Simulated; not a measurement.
# Sc2O4Cu2, r2SCAN +U: a self-consistent calculation at fixed positions

Program: an electronic-structure code (development build), plane waves with its own PAW datasets. The cell matches entry 1539824 of the Crystallography Open Database, at 1.015 times its volume per atom.

## Input

Lengths are in Å, energies in eV and positions fractional. Keys for the starting density, mixing and convergence are left out.

```yaml
crystal:
  lattice:
    - [0.0, 1.86589808, 11.45057929]
    - [-1.61592366, -0.93295909, 11.45057929]
    - [1.61592366, -0.93295909, 11.45057929]
  atoms:
    - { symbol: Sc, position: [0.25, 0.25, 0.25] }
    - { symbol: Sc, position: [0.75, 0.75, 0.75] }
    - { symbol: O, position: [0.0526, 0.0526, 0.0526] }
    - { symbol: O, position: [0.5526, 0.5526, 0.5526] }
    - { symbol: O, position: [0.4474, 0.4474, 0.4474] }
    - { symbol: O, position: [0.9474, 0.9474, 0.9474] }
    - { symbol: Cu, position: [0.0, 0.0, 0.0] }
    - { symbol: Cu, position: [0.5, 0.5, 0.5] }
kpoints:
  mp_grid: { grid: [6, 6, 6], shift: [0.5, 0.5, 0.5] }
magnetization:
  spin_polarized: false
scf:
  occupations: { method: gaussian, width: 0.0578 }
hamiltonian:
  pseudopotentials: { kind: paw }
  xc: r2scan
  hubbard:
    projectors: all-electron-ortho-atomic
    sites: [{ species: Cu, l: d, u_eff: 3.14 }]
basis:
  ecutwfc: 500
```

## Result

- Free energy: -19827.3996 eV per cell, -2478.4249 eV per atom (its zero depends on the PAW datasets)
- Energy extrapolated to zero smearing: -19827.3996 eV per cell
- Valence electrons: 84
- k-points at the start of the run: 28
- Spin: not polarised

Electrons near each atom are the smooth valence density's integral over a sphere (radii in Å: Sc 1.40, O 0.95, Cu 1.40). The spheres may overlap, only waves up to 11 Å⁻¹ are summed, and the values aren't ionic charges.

| Atom | Electrons |
|---|---|
| Sc 1 | 9.79 |
| Sc 2 | 9.79 |
| O 3 | 5.81 |
| O 4 | 5.81 |
| O 5 | 5.81 |
| O 6 | 5.81 |
| Cu 7 | 19.16 |
| Cu 8 | 19.16 |

Eigenvalues of the Hubbard occupation matrices (for one spin):

- Cu 7 3d: 0.87 0.99 0.99 1.00 1.00
- Cu 8 3d: 0.87 0.99 0.99 1.00 1.00

Long-wave Fourier components of the smooth valence density, as its integral over the cell times exp(-iG·r), in electrons:

| h k l | d, Å | Re | Im |
|---|---|---|---|
| 2 2 2 | 5.725 | 7.88 | 0.00 |
| 4 4 4 | 2.863 | 28.8 | 0.00 |
| 0 1 1 | 2.762 | 29.9 | 0.00 |
| 1 1 0 | 2.762 | 29.9 | 0.00 |
| 1 0 1 | 2.762 | 29.9 | 0.00 |
| 1 2 1 | 2.661 | 42.8 | 0.00 |
| 1 1 2 | 2.661 | 42.8 | 0.00 |
| 2 1 1 | 2.661 | 42.8 | 0.00 |
| 2 3 3 | 2.345 | 22.5 | 0.00 |
| 3 2 3 | 2.345 | 22.5 | 0.00 |
| 3 3 2 | 2.345 | 22.5 | 0.00 |
| 3 4 3 | 2.170 | 1.83 | 0.00 |
| 3 3 4 | 2.170 | 1.83 | 0.00 |
| 4 3 3 | 2.170 | 1.83 | 0.00 |

This state isn't known to be the ground state.
